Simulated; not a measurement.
# Yb2B4, LDA with spin-orbit coupling: a self-consistent calculation at fixed positions

Program: an electronic-structure code (development build), plane waves with its own PAW datasets. The cell is strained, with displaced atoms. It was generated, and needn't be a real material.

## Input

Lengths are in Å, energies in eV and positions fractional. Keys for the starting density, mixing and convergence are left out.

```yaml
crystal:
  lattice:
    - [1.67501, 2.826269, -3.626479]
    - [-1.496052, 2.725852, 0.002191]
    - [1.610977, 2.795108, 3.575085]
  atoms:
    - { symbol: Yb, position: [0.991443, 0.002981, 0.001716], spin: 1, spin_axis: [0.33454, 0.58044, 0.74241] }
    - { symbol: Yb, position: [0.503657, 0.981007, 0.499898], spin: 1, spin_axis: [0.33454, 0.58044, 0.74241] }
    - { symbol: B, position: [0.42268, 0.350184, 0.915969] }
    - { symbol: B, position: [0.914665, 0.323011, 0.413248] }
    - { symbol: B, position: [0.085233, 0.678412, 0.581876] }
    - { symbol: B, position: [0.583483, 0.665296, 0.079645] }
kpoints:
  mp_grid: { grid: [4, 7, 4], shift: [0.5, 0.0, 0.0] }
magnetization:
  noncollinear: true
  spin_orbit: true
scf:
  occupations: { method: fermi_dirac }
hamiltonian:
  pseudopotentials: { kind: paw_fr }
  xc: lda
basis:
  ecutwfc: 420
```

## Result

- Free energy: -27754.1099 eV per cell, -4625.6850 eV per atom (its zero depends on the PAW datasets)
- Energy extrapolated to zero smearing: -27753.9594 eV per cell
- Valence electrons: 60
- k-points at the start of the run: 112
- Spin: spinor wavefunctions, with every site's spin moment under 0.01 μB

Electrons near each atom are the smooth valence density's integral over a sphere (radii in Å: Yb 1.40, B 1.15). The spheres may overlap, only waves up to 11 Å⁻¹ are summed, and the values aren't ionic charges.

| Atom | Electrons |
|---|---|
| Yb 1 | 22.51 |
| Yb 2 | 22.51 |
| B 3 | 3.19 |
| B 4 | 3.20 |
| B 5 | 3.17 |
| B 6 | 3.22 |

Long-wave Fourier components of the smooth valence density, as its integral over the cell times exp(-iG·r), in electrons:

| h k l | d, Å | Re | Im |
|---|---|---|---|
| 1 0 0 | 4.455 | -0.09 | 1.60 |
| 0 0 1 | 4.372 | 0.03 | -0.23 |
| 1 0 -1 | 3.600 | 29.0 | 0.93 |
| 0 1 1 | 2.854 | -0.30 | -2.37 |
| 1 1 0 | 2.850 | 0.52 | -0.99 |
| 1 0 1 | 2.792 | 28.7 | 0.31 |
| 1 1 1 | 2.765 | 28.5 | 1.93 |
| 0 1 0 | 2.667 | 27.9 | 1.60 |
| 2 0 0 | 2.228 | 27.7 | 0.77 |
| 2 0 -1 | 2.221 | -0.04 | 2.08 |
| 2 1 0 | 2.201 | 27.3 | 2.02 |
| 1 0 -2 | 2.190 | -0.03 | 1.30 |
| 0 0 2 | 2.186 | 27.2 | -0.21 |
| 0 1 2 | 2.185 | 27.0 | 1.03 |

This state isn't known to be the ground state.
